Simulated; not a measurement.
# LiP2Ir2, a composed functional: a self-consistent calculation at fixed positions

Program: an electronic-structure code (development build), plane waves with its own PAW datasets. The cell is a known structure type with other elements put in, then strained and with its atoms displaced. It was generated, and needn't be a real material.

## Input

Lengths are in Å, energies in eV and positions fractional. Keys for the starting density, mixing and convergence are left out.

```yaml
crystal:
  lattice:
    - [0.040937, 3.977592, -0.01272]
    - [3.97871, 0.040937, 0.007516]
    - [2.000637, 2.024813, -4.850511]
  atoms:
    - { symbol: Li, position: [0.982443, 0.974829, 0.005847] }
    - { symbol: P, position: [0.409751, 0.358114, 0.203483] }
    - { symbol: P, position: [0.608976, 0.627061, 0.726183] }
    - { symbol: Ir, position: [0.701566, 0.232763, 0.490696] }
    - { symbol: Ir, position: [0.230888, 0.704527, 0.519651] }
kpoints:
  mp_grid: { grid: [5, 5, 4], shift: [0.5, 0.0, 0.5] }
magnetization:
  spin_polarized: false
scf:
  occupations: { method: fermi_dirac }
  lower_state_search: "off"
hamiltonian:
  pseudopotentials: { kind: paw }
  xc: { exchange: { b88: 0.28, rpbe: 0.72 }, correlation: lyp }
basis:
  ecutwfc: 420
```

## Result

- Free energy: -25610.5649 eV per cell, -5122.1130 eV per atom (its zero depends on the PAW datasets)
- Energy extrapolated to zero smearing: -25610.5372 eV per cell
- Valence electrons: 47
- k-points at the start of the run: 50
- Spin: not polarised

Electrons near each atom are the smooth valence density's integral over a sphere (radii in Å: Li 1.40, P 1.39, Ir 1.40). The spheres may overlap, only waves up to 11 Å⁻¹ are summed, and the values aren't ionic charges.

| Atom | Electrons |
|---|---|
| Li 1 | 2.54 |
| P 2 | 5.01 |
| P 3 | 5.72 |
| Ir 4 | 16.42 |
| Ir 5 | 16.41 |

Long-wave Fourier components of the smooth valence density, as its integral over the cell times exp(-iG·r), in electrons:

| h k l | d, Å | Re | Im |
|---|---|---|---|
| 0 0 1 | 4.848 | -24.4 | 0.94 |
| 1 0 1 | 3.688 | 3.13 | 0.41 |
| 0 1 0 | 3.685 | -3.40 | -0.26 |
| 0 1 1 | 3.675 | -1.90 | -0.82 |
| 1 0 0 | 3.671 | -4.17 | -0.02 |
| 1 1 1 | 2.842 | -12.8 | -5.91 |
| 1 -1 0 | 2.784 | -13.6 | -0.66 |
| 1 0 2 | 2.516 | -1.30 | 0.01 |
| 0 1 -1 | 2.513 | 5.99 | 0.72 |
| 0 1 2 | 2.504 | 4.22 | 0.89 |
| 1 0 -1 | 2.500 | 2.74 | -0.07 |
| 1 1 2 | 2.454 | 16.3 | 5.61 |
| 1 1 0 | 2.450 | 16.2 | 6.70 |
| 0 0 2 | 2.424 | 14.9 | -2.01 |

This state isn't known to be the ground state.
